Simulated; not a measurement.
# GdHO2, r2SCAN: a self-consistent calculation at fixed positions

Program: an electronic-structure code (development build), plane waves with its own PAW datasets. The system is an isolated atom, molecule or cluster in a periodic box.

## Input

Lengths are in Å, energies in eV and positions fractional. Keys for the starting density, mixing and convergence are left out.

```yaml
crystal:
  lattice:
    - [13.388648, 0.0, 0.0]
    - [0.0, 13.388648, 0.0]
    - [0.0, 0.0, 13.388648]
  atoms:
    - { symbol: Gd, position: [0.5, 0.5, 0.5] }
    - { symbol: H, position: [0.670524223, 0.5, 0.5] }
    - { symbol: O, position: [0.415193728, 0.646888772, 0.5] }
    - { symbol: O, position: [0.415193728, 0.353111228, 0.5] }
kpoints:
  mp_grid: { grid: [1, 1, 1], shift: [0.0, 0.0, 0.0] }
magnetization:
  spin_polarized: false
scf:
  occupations: { method: fermi_dirac }
  lower_state_search: standard
hamiltonian:
  pseudopotentials: { kind: paw }
  xc: r2scan
basis:
  ecutwfc: 500
```

## Result

- Free energy: -10484.0711 eV per cell, -2621.0178 eV per atom (its zero depends on the PAW datasets)
- Energy extrapolated to zero smearing: -10483.8554 eV per cell
- Valence electrons: 31
- k-points at the start of the run: 1
- Spin: not polarised

Electrons near each atom are the smooth valence density's integral over a sphere (radii in Å: Gd 1.40, H 0.66, O 0.95). The spheres may overlap, only waves up to 11 Å⁻¹ are summed, and the values aren't ionic charges.

| Atom | Electrons |
|---|---|
| Gd 1 | 15.70 |
| H 2 | 0.56 |
| O 3 | 5.34 |
| O 4 | 5.34 |

Long-wave Fourier components of the smooth valence density, as its integral over the cell times exp(-iG·r), in electrons:

| h k l | d, Å | Re | Im |
|---|---|---|---|
| 0 0 1 | 13.389 | -30.3 | 0.00 |
| 0 1 0 | 13.389 | -25.2 | 0.00 |
| 1 0 0 | 13.389 | -27.8 | -5.39 |
| 0 1 1 | 9.467 | 24.6 | 0.00 |
| 0 1 -1 | 9.467 | 24.6 | 0.00 |
| 1 0 1 | 9.467 | 27.2 | 5.28 |
| 1 0 -1 | 9.467 | 27.2 | 5.28 |
| 1 1 0 | 9.467 | 22.9 | 2.77 |
| 1 -1 0 | 9.467 | 22.9 | 2.77 |
| 1 1 1 | 7.730 | -22.4 | -2.72 |
| 1 1 -1 | 7.730 | -22.4 | -2.72 |
| 1 -1 1 | 7.730 | -22.4 | -2.72 |
| 1 -1 -1 | 7.730 | -22.4 | -2.72 |
| 0 0 2 | 6.694 | 28.3 | 0.00 |

This state isn't known to be the ground state.
